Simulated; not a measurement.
# BiBrO4, r2SCAN: a self-consistent calculation at fixed positions

Program: an electronic-structure code (development build), plane waves with its own PAW datasets. The cell is a known structure type with other elements put in, at an estimated volume. It was generated, and needn't be a real material.

## Input

Lengths are in Å, energies in eV and positions fractional. Keys for the starting density, mixing and convergence are left out.

```yaml
crystal:
  lattice:
    - [0.0, 3.938013, 3.938013]
    - [3.938013, 0.0, 3.938013]
    - [3.938013, 3.938013, 0.0]
  atoms:
    - { symbol: Bi, position: [0.5, 0.5, 0.5] }
    - { symbol: Br, position: [0.0, 0.0, 0.0] }
    - { symbol: O, position: [0.127, 0.127, 0.127] }
    - { symbol: O, position: [0.619, 0.127, 0.127] }
    - { symbol: O, position: [0.127, 0.127, 0.619] }
    - { symbol: O, position: [0.127, 0.619, 0.127] }
kpoints:
  mp_grid: { grid: [4, 4, 4], shift: [0.0, 0.0, 0.0] }
magnetization:
  spin_polarized: false
scf:
  occupations: { method: fermi_dirac }
  lower_state_search: "off"
hamiltonian:
  pseudopotentials: { kind: paw }
  xc: r2scan
basis:
  ecutwfc: 500
```

## Result

- Free energy: -17463.5373 eV per cell, -2910.5895 eV per atom (its zero depends on the PAW datasets)
- Energy extrapolated to zero smearing: -17463.4716 eV per cell
- Valence electrons: 46
- k-points at the start of the run: 8
- Spin: not polarised

Electrons near each atom are the smooth valence density's integral over a sphere (radii in Å: Bi 1.40, Br 1.40, O 0.95). The spheres may overlap, only waves up to 11 Å⁻¹ are summed, and the values aren't ionic charges.

| Atom | Electrons |
|---|---|
| Bi 1 | 12.40 |
| Br 2 | 8.12 |
| O 3 | 5.59 |
| O 4 | 5.59 |
| O 5 | 5.59 |
| O 6 | 5.59 |

Long-wave Fourier components of the smooth valence density, as its integral over the cell times exp(-iG·r), in electrons:

| h k l | d, Å | Re | Im |
|---|---|---|---|
| 0 1 0 | 4.547 | 0.70 | -7.82 |
| 1 0 0 | 4.547 | 0.70 | -7.82 |
| 1 1 1 | 4.547 | 0.70 | 7.82 |
| 0 0 1 | 4.547 | 0.70 | -7.82 |
| 1 1 0 | 3.938 | 13.0 | 0.00 |
| 0 1 1 | 3.938 | 13.0 | 0.00 |
| 1 0 1 | 3.938 | 13.0 | 0.00 |
| 1 -1 0 | 2.785 | 9.11 | 0.00 |
| 0 1 -1 | 2.785 | 9.11 | 0.00 |
| 1 0 -1 | 2.785 | 9.11 | 0.00 |
| 1 2 1 | 2.785 | 9.11 | 0.00 |
| 2 1 1 | 2.785 | 9.11 | 0.00 |
| 1 1 2 | 2.785 | 9.11 | 0.00 |
| 0 2 1 | 2.375 | -9.77 | -5.21 |

This state isn't known to be the ground state.
